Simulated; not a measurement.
# Ag4S6Ga2, PBE: a self-consistent calculation at fixed positions

Program: an electronic-structure code (development build), plane waves with its own PAW datasets. The cell is a known structure type with other elements put in, then strained and with its atoms displaced. It was generated, and needn't be a real material.

## Input

Lengths are in Å, energies in eV and positions fractional. Keys for the starting density, mixing and convergence are left out.

```yaml
crystal:
  lattice:
    - [5.858812, 3.510921, -0.089326]
    - [5.998574, -3.743713, -0.007858]
    - [0.052289, 0.073009, -6.492694]
  atoms:
    - { symbol: Ag, position: [0.015607, 0.294772, 0.032341] }
    - { symbol: Ag, position: [0.03055, 0.64024, 0.555346] }
    - { symbol: Ag, position: [0.735213, 0.001399, 0.048227] }
    - { symbol: Ag, position: [0.279102, 0.006179, 0.512325] }
    - { symbol: S, position: [0.344579, 0.663836, 0.682583] }
    - { symbol: S, position: [0.715778, 0.283929, 0.195059] }
    - { symbol: S, position: [0.956711, 0.299064, 0.574333] }
    - { symbol: S, position: [0.079408, 0.654424, 0.128243] }
    - { symbol: S, position: [0.667098, 0.055252, 0.632357] }
    - { symbol: S, position: [0.373074, 0.947252, 0.134783] }
    - { symbol: Ga, position: [0.429765, 0.595092, 0.074041] }
    - { symbol: Ga, position: [0.602936, 0.390233, 0.538776] }
kpoints:
  mp_grid: { grid: [3, 3, 3], shift: [0.5, 0.0, 0.5] }
magnetization:
  spin_polarized: false
scf:
  occupations: { method: fermi_dirac }
  lower_state_search: "off"
hamiltonian:
  pseudopotentials: { kind: paw }
  xc: pbe
basis:
  ecutwfc: 420
```

## Result

- Free energy: -43341.0762 eV per cell, -3611.7564 eV per atom (its zero depends on the PAW datasets)
- Energy extrapolated to zero smearing: -43340.9336 eV per cell
- Valence electrons: 138
- k-points at the start of the run: 14
- Spin: not polarised

Electrons near each atom are the smooth valence density's integral over a sphere (radii in Å: Ag 1.40, S 1.32, Ga 1.40). The spheres may overlap, only waves up to 11 Å⁻¹ are summed, and the values aren't ionic charges.

| Atom | Electrons |
|---|---|
| Ag 1 | 17.98 |
| Ag 2 | 17.92 |
| Ag 3 | 18.15 |
| Ag 4 | 18.11 |
| S 5 | 5.47 |
| S 6 | 5.64 |
| S 7 | 5.40 |
| S 8 | 5.26 |
| S 9 | 5.18 |
| S 10 | 5.25 |
| Ga 11 | 12.09 |
| Ga 12 | 12.51 |

Long-wave Fourier components of the smooth valence density, as its integral over the cell times exp(-iG·r), in electrons:

| h k l | d, Å | Re | Im |
|---|---|---|---|
| 0 0 1 | 6.491 | -2.42 | -5.39 |
| 0 1 0 | 6.294 | 1.49 | -6.20 |
| 1 0 0 | 6.079 | 8.64 | -2.25 |
| 1 1 0 | 5.925 | 9.46 | -1.59 |
| 0 1 -1 | 4.544 | 8.04 | -4.51 |
| 1 0 1 | 4.500 | 3.95 | 20.0 |
| 0 1 1 | 4.494 | 1.15 | -12.6 |
| 1 1 1 | 4.413 | -1.99 | -0.08 |
| 1 0 -1 | 4.376 | -1.97 | 13.8 |
| 1 1 -1 | 4.340 | 4.81 | 4.75 |
| 1 -1 0 | 3.624 | -25.0 | 7.57 |
| 1 2 0 | 3.527 | -42.8 | -5.17 |
| 2 1 0 | 3.413 | -57.7 | 7.96 |
| 0 0 2 | 3.245 | 57.1 | -50.7 |

This state isn't known to be the ground state.
